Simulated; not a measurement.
# SrGa4, PBE: a self-consistent calculation at fixed positions

Program: an electronic-structure code (development build), plane waves with its own PAW datasets. The cell is strained, with displaced atoms. It was generated, and needn't be a real material.

## Input

Lengths are in Å, energies in eV and positions fractional. Keys for the starting density, mixing and convergence are left out.

```yaml
crystal:
  lattice:
    - [0.021734, 4.529195, -0.124629]
    - [4.655515, 0.021734, 0.087285]
    - [2.232959, 2.426338, -5.402492]
  atoms:
    - { symbol: Sr, position: [0.99687, 0.978439, 0.999396] }
    - { symbol: Ga, position: [0.398734, 0.380239, 0.226605] }
    - { symbol: Ga, position: [0.602639, 0.642451, 0.736326] }
    - { symbol: Ga, position: [0.755641, 0.253213, 0.494357] }
    - { symbol: Ga, position: [0.232733, 0.745383, 0.495049] }
kpoints:
  mp_grid: { grid: [5, 4, 4], shift: [0.5, 0.0, 0.0] }
magnetization:
  spin_polarized: false
scf:
  occupations: { method: fermi_dirac, width: 0.0202 }
  lower_state_search: "off"
hamiltonian:
  pseudopotentials: { kind: paw }
  xc: pbe
basis:
  ecutwfc: 420
```

## Result

- Free energy: -18678.2168 eV per cell, -3735.6434 eV per atom (its zero depends on the PAW datasets)
- Energy extrapolated to zero smearing: -18678.2154 eV per cell
- Valence electrons: 62
- k-points at the start of the run: 42
- Spin: not polarised

Electrons near each atom are the smooth valence density's integral over a sphere (radii in Å: Sr 1.40, Ga 1.40). The spheres may overlap, only waves up to 11 Å⁻¹ are summed, and the values aren't ionic charges.

| Atom | Electrons |
|---|---|
| Sr 1 | 7.99 |
| Ga 2 | 12.02 |
| Ga 3 | 12.10 |
| Ga 4 | 11.99 |
| Ga 5 | 11.99 |

Long-wave Fourier components of the smooth valence density, as its integral over the cell times exp(-iG·r), in electrons:

| h k l | d, Å | Re | Im |
|---|---|---|---|
| 0 0 1 | 5.375 | -14.6 | -0.66 |
| 0 1 0 | 4.332 | -8.63 | 1.93 |
| 1 0 1 | 4.255 | -8.25 | -1.45 |
| 0 1 1 | 4.211 | -9.25 | 0.18 |
| 1 0 0 | 4.089 | -9.15 | 0.25 |
| 1 1 1 | 3.261 | 4.97 | 0.16 |
| 1 -1 0 | 3.226 | 4.53 | 0.06 |
| 0 1 -1 | 2.894 | 17.3 | -1.81 |
| 1 0 2 | 2.888 | 18.9 | 3.32 |
| 1 -1 1 | 2.851 | 19.3 | 0.19 |
| 1 1 2 | 2.805 | 20.7 | 2.43 |
| 0 1 2 | 2.787 | 14.7 | 2.34 |
| 1 1 0 | 2.772 | 23.2 | 1.20 |
| 1 0 -1 | 2.736 | 12.6 | -1.12 |

This state isn't known to be the ground state.
